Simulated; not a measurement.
# Sn4InLi, r2SCAN: a self-consistent calculation at fixed positions

Program: an electronic-structure code (development build), plane waves with its own PAW datasets. The cell is a known structure type with other elements put in, at an estimated volume. It was generated, and needn't be a real material.

## Input

Lengths are in Å, energies in eV and positions fractional. Keys for the starting density, mixing and convergence are left out.

```yaml
crystal:
  lattice:
    - [4.675688, 0.0, 0.0]
    - [-2.337844, 4.049266, 0.0]
    - [0.0, 0.0, 7.442888]
  atoms:
    - { symbol: Sn, position: [0.6667, 0.3333, 0.22249] }
    - { symbol: Sn, position: [0.6666, 0.3333, 0.77751] }
    - { symbol: Sn, position: [0.3333, 0.6667, 0.30839] }
    - { symbol: Sn, position: [0.3334, 0.6667, 0.69161] }
    - { symbol: In, position: [0.0, 0.0, 0.0] }
    - { symbol: Li, position: [0.0, 0.0, 0.5] }
kpoints:
  mp_grid: { grid: [5, 5, 3], shift: [0.0, 0.0, 0.5] }
magnetization:
  spin_polarized: false
scf:
  occupations: { method: fermi_dirac, width: 0.1474 }
  lower_state_search: "off"
hamiltonian:
  pseudopotentials: { kind: paw }
  xc: r2scan
basis:
  ecutwfc: 500
```

## Result

- Free energy: -29970.3922 eV per cell, -4995.0654 eV per atom (its zero depends on the PAW datasets)
- Energy extrapolated to zero smearing: -29970.2947 eV per cell
- Valence electrons: 72
- k-points at the start of the run: 24
- Spin: not polarised

Electrons near each atom are the smooth valence density's integral over a sphere (radii in Å: Sn 1.40, In 1.40, Li 1.40). The spheres may overlap, only waves up to 11 Å⁻¹ are summed, and the values aren't ionic charges.

| Atom | Electrons |
|---|---|
| Sn 1 | 12.35 |
| Sn 2 | 12.35 |
| Sn 3 | 12.42 |
| Sn 4 | 12.42 |
| In 5 | 11.43 |
| Li 6 | 2.53 |

Long-wave Fourier components of the smooth valence density, as its integral over the cell times exp(-iG·r), in electrons:

| h k l | d, Å | Re | Im |
|---|---|---|---|
| 0 0 1 | 7.443 | 4.35 | 0.00 |
| 0 1 0 | 4.049 | -8.75 | 0.01 |
| 1 0 0 | 4.049 | -8.76 | -0.01 |
| 1 -1 0 | 4.049 | -8.76 | 0.01 |
| 0 0 2 | 3.721 | -21.4 | 0.00 |
| 0 1 1 | 3.557 | 8.42 | -8.59 |
| 0 1 -1 | 3.557 | 8.42 | -8.59 |
| 1 0 1 | 3.557 | 8.42 | 8.58 |
| 1 0 -1 | 3.557 | 8.42 | 8.60 |
| 1 -1 1 | 3.557 | 8.42 | -8.58 |
| 1 -1 -1 | 3.557 | 8.42 | -8.60 |
| 0 1 2 | 2.740 | 21.3 | 2.54 |
| 0 1 -2 | 2.740 | 21.3 | 2.54 |
| 1 0 2 | 2.740 | 21.3 | -2.53 |

This state isn't known to be the ground state.
